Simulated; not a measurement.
# DyBrBi2O4, PBE: a self-consistent calculation at fixed positions

Program: an electronic-structure code (development build), plane waves with its own PAW datasets. The cell is disordered. It was generated, and needn't be a real material.

## Input

Lengths are in Å, energies in eV and positions fractional. Keys for the starting density, mixing and convergence are left out.

```yaml
crystal:
  lattice:
    - [3.852179, 0.18058, -0.076447]
    - [-0.328949, 6.943115, -0.414799]
    - [-0.283079, 1.505927, 5.173336]
  atoms:
    - { symbol: Dy, position: [0.345893, 0.409148, 0.967611] }
    - { symbol: Br, position: [0.39408, 0.603212, 0.412508] }
    - { symbol: Bi, position: [0.328639, 0.149277, 0.543452] }
    - { symbol: Bi, position: [0.755923, 0.986821, 0.012894] }
    - { symbol: O, position: [0.886064, 0.633419, 0.157023] }
    - { symbol: O, position: [0.907316, 0.650327, 0.611472] }
    - { symbol: O, position: [0.271076, 0.916593, 0.284647] }
    - { symbol: O, position: [0.849182, 0.388359, 0.486537] }
kpoints:
  mp_grid: { grid: [5, 3, 4], shift: [0.0, 0.5, 0.0] }
magnetization:
  spin_polarized: false
scf:
  occupations: { method: fermi_dirac }
  lower_state_search: "off"
hamiltonian:
  pseudopotentials: { kind: paw }
  xc: pbe
basis:
  ecutwfc: 420
```

## Result

- Free energy: -40437.4467 eV per cell, -5054.6808 eV per atom (its zero depends on the PAW datasets)
- Energy extrapolated to zero smearing: -40437.0003 eV per cell
- Valence electrons: 81
- k-points at the start of the run: 31
- Spin: not polarised

Electrons near each atom are the smooth valence density's integral over a sphere (radii in Å: Dy 1.40, Br 1.40, Bi 1.40, O 0.95). The spheres may overlap, only waves up to 11 Å⁻¹ are summed, and the values aren't ionic charges.

| Atom | Electrons |
|---|---|
| Dy 1 | 17.80 |
| Br 2 | 6.05 |
| Bi 3 | 12.80 |
| Bi 4 | 12.74 |
| O 5 | 5.45 |
| O 6 | 5.39 |
| O 7 | 5.53 |
| O 8 | 5.43 |

Long-wave Fourier components of the smooth valence density, as the integral over the cell of the density times exp(-iG·r), in electrons:

| h k l | d, Å | Re | Im |
|---|---|---|---|
| 0 1 0 | 6.786 | -5.71 | -7.42 |
| 0 0 1 | 5.249 | 4.54 | -3.87 |
| 0 1 1 | 4.692 | 6.69 | -2.65 |
| 1 0 0 | 3.850 | -5.39 | -8.15 |
| 0 1 -1 | 3.764 | -9.57 | 3.35 |
| 0 2 0 | 3.393 | 13.7 | 1.79 |
| 1 1 0 | 3.369 | -12.4 | 14.6 |
| 1 -1 0 | 3.329 | 10.4 | -5.25 |
| 1 0 -1 | 3.197 | -5.27 | 4.78 |
| 0 2 1 | 3.195 | 16.6 | 15.1 |
| 1 -1 -1 | 3.043 | 14.9 | 14.3 |
| 1 0 1 | 3.019 | -4.17 | 1.55 |
| 1 1 1 | 2.914 | -1.40 | 21.0 |
| 1 1 -1 | 2.763 | 11.1 | 27.6 |

This state isn't known to be the ground state. Spin polarisation was switched off, and a magnetic state may lie much lower.
